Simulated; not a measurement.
# CoMn, PBE: a self-consistent calculation at fixed positions

Program: an electronic-structure code (development build), plane waves with its own PAW datasets. The cell is a known structure type with other elements put in, at an estimated volume, with no exact symmetry. It was generated, and needn't be a real material.

## Input

Lengths are in Å, energies in eV and positions fractional. Keys for the starting density, mixing and convergence are left out.

```yaml
crystal:
  lattice:
    - [2.86810143, -0.07440952, -0.06712961]
    - [-0.14134541, 2.86539534, 0.02529104]
    - [0.03982024, 0.07886706, 2.87915138]
  atoms:
    - { symbol: Co, position: [0.995714736, 0.033219433, 0.005744802], spin: 1.7, spin_axis: [0.0, 0.0, 1.0] }
    - { symbol: Mn, position: [0.500993085, 0.501734904, 0.491446256], spin: 2.54, spin_axis: [0.86603, 0.0, -0.5] }
kpoints:
  mp_grid: { grid: [6, 6, 6], shift: [0.0, 0.5, 0.0] }
magnetization:
  noncollinear: true
  spin_orbit: false
scf:
  occupations: { method: methfessel_paxton, width: 0.241 }
hamiltonian:
  pseudopotentials: { kind: paw }
  xc: pbe
basis:
  ecutwfc: 420
```

## Result

The moments were held by a constraint that the input above leaves out: spin_locking {"lock_directions": true}.

- Free energy: -9024.5232 eV per cell, -4512.2616 eV per atom (its zero depends on the PAW datasets)
- Energy extrapolated to zero smearing: -9024.5239 eV per cell
- Valence electrons: 32
- k-points at the start of the run: 108
- Spin: spinor wavefunctions
- Total spin moment of the cell: about (2.9, 0.0, -1.6) μB

Electrons near each atom are the smooth valence density's integral over a sphere (radii in Å: Co 1.39, Mn 1.40). The spheres may overlap, only waves up to 11 Å⁻¹ are summed, and the values aren't ionic charges. The spin moments are the program's own, under a smooth weight round each atom that overlaps its neighbours', so an atom can show some of a neighbour's spin and they needn't add up to the total.

| Atom | Electrons | Spin moment (x, y, z), μB |
|---|---|---|
| Co 1 | 16.95 | 0.09, 0.00, -0.05 |
| Mn 2 | 14.70 | 2.62, 0.00, -1.52 |

Long-wave Fourier components of the smooth valence density, as its integral over the cell times exp(-iG·r), in electrons:

| h k l | d, Å | Re | Im |
|---|---|---|---|
| 0 0 1 | 2.879 | 2.24 | -0.99 |
| 1 0 0 | 2.862 | 2.23 | 0.39 |
| 0 1 0 | 2.859 | 1.97 | -2.45 |
| 1 -1 0 | 2.103 | 17.5 | 2.36 |
| 0 1 1 | 2.065 | 17.2 | -2.04 |
| 1 0 -1 | 2.037 | 17.2 | 0.15 |
| 1 0 1 | 2.022 | 17.1 | 0.27 |
| 0 1 -1 | 1.994 | 16.8 | -2.11 |
| 1 1 0 | 1.951 | 16.4 | -1.81 |
| 1 -1 -1 | 1.724 | 1.64 | 2.53 |
| 1 -1 1 | 1.673 | 1.77 | 1.23 |
| 1 1 1 | 1.629 | 1.72 | -1.89 |
| 1 1 -1 | 1.601 | 1.82 | -0.70 |
| 0 0 2 | 1.439 | 11.5 | 0.04 |
